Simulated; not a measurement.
# Pb2Tl4Zr2S8, r2SCAN: a self-consistent calculation at fixed positions

Program: an electronic-structure code (development build), plane waves with its own PAW datasets. The cell is a slab in vacuum. It was generated, and needn't be a real material.

## Input

Lengths are in Å, energies in eV and positions fractional. Keys for the starting density, mixing and convergence are left out.

```yaml
crystal:
  lattice:
    - [8.845199, 0.0, 0.0]
    - [2.952755, -9.088895, 0.0]
    - [0.0, 0.0, 21.42478265]
  atoms:
    - { symbol: Pb, position: [0.405398, 0.59515, 0.39673681] }
    - { symbol: Pb, position: [0.748167, 0.226207, 0.46550234] }
    - { symbol: Tl, position: [0.913177, 0.573922, 0.39956137] }
    - { symbol: Tl, position: [0.578517, 0.883353, 0.52035896] }
    - { symbol: Tl, position: [0.241955, 0.246225, 0.45799699] }
    - { symbol: Tl, position: [0.945164, 0.509043, 0.58711217] }
    - { symbol: Zr, position: [0.090933, 0.873547, 0.52422354] }
    - { symbol: Zr, position: [0.422782, 0.515887, 0.58245727] }
    - { symbol: S, position: [0.333734, 0.814409, 0.59949158] }
    - { symbol: S, position: [0.877453, 0.91489, 0.43333911] }
    - { symbol: S, position: [0.193061, 0.590423, 0.49976291] }
    - { symbol: S, position: [0.276913, 0.908397, 0.42581649] }
    - { symbol: S, position: [0.026377, 0.15012, 0.54661939] }
    - { symbol: S, position: [0.892237, 0.843928, 0.60326319] }
    - { symbol: S, position: [0.494095, 0.22915, 0.56032242] }
    - { symbol: S, position: [0.636326, 0.54475, 0.50788258] }
kpoints:
  mp_grid: { grid: [2, 2, 1], shift: [0.5, 0.5, 0.0] }
magnetization:
  spin_polarized: false
scf:
  occupations: { method: fermi_dirac }
  lower_state_search: "off"
hamiltonian:
  pseudopotentials: { kind: paw }
  xc: r2scan
efield:
  axis: 3
  dipole_correction: true
  amplitude: 0.163
basis:
  ecutwfc: 500
```

## Result

- Free energy: -85321.0163 eV per cell, -5332.5635 eV per atom (its zero depends on the PAW datasets)
- Energy extrapolated to zero smearing: -85320.9723 eV per cell
- Valence electrons: 152
- k-points at the start of the run: 2
- Spin: not polarised

Electrons near each atom are the smooth valence density's integral over a sphere (radii in Å: Pb 1.40, Tl 1.40, Zr 1.40, S 1.32). The spheres may overlap, only waves up to 11 Å⁻¹ are summed, and the values aren't ionic charges.

| Atom | Electrons |
|---|---|
| Pb 1 | 11.79 |
| Pb 2 | 11.79 |
| Tl 3 | 11.09 |
| Tl 4 | 11.15 |
| Tl 5 | 11.14 |
| Tl 6 | 11.13 |
| Zr 7 | 9.84 |
| Zr 8 | 9.72 |
| S 9 | 5.24 |
| S 10 | 5.20 |
| S 11 | 5.32 |
| S 12 | 5.15 |
| S 13 | 5.21 |
| S 14 | 5.19 |
| S 15 | 5.16 |
| S 16 | 5.25 |

Long-wave Fourier components of the smooth valence density, as its integral over the cell times exp(-iG·r), in electrons:

| h k l | d, Å | Re | Im |
|---|---|---|---|
| 0 0 1 | 21.425 | -136 | -0.09 |
| 0 0 2 | 10.712 | 94.3 | -0.52 |
| 0 1 0 | 9.089 | -15.4 | 15.7 |
| 1 0 0 | 8.412 | 3.32 | -6.22 |
| 0 1 1 | 8.367 | 9.24 | -8.32 |
| 0 1 -1 | 8.367 | 12.2 | -14.5 |
| 1 0 1 | 7.830 | -3.17 | 5.85 |
| 1 0 -1 | 7.830 | -1.84 | 4.48 |
| 1 1 0 | 7.422 | 10.1 | 2.51 |
| 0 0 3 | 7.142 | -43.9 | 1.95 |
| 1 1 1 | 7.013 | -10.8 | -3.05 |
| 1 1 -1 | 7.013 | -7.49 | -1.41 |
| 0 1 2 | 6.931 | 4.79 | -2.63 |
| 0 1 -2 | 6.931 | -2.38 | 4.47 |

This state isn't known to be the ground state.
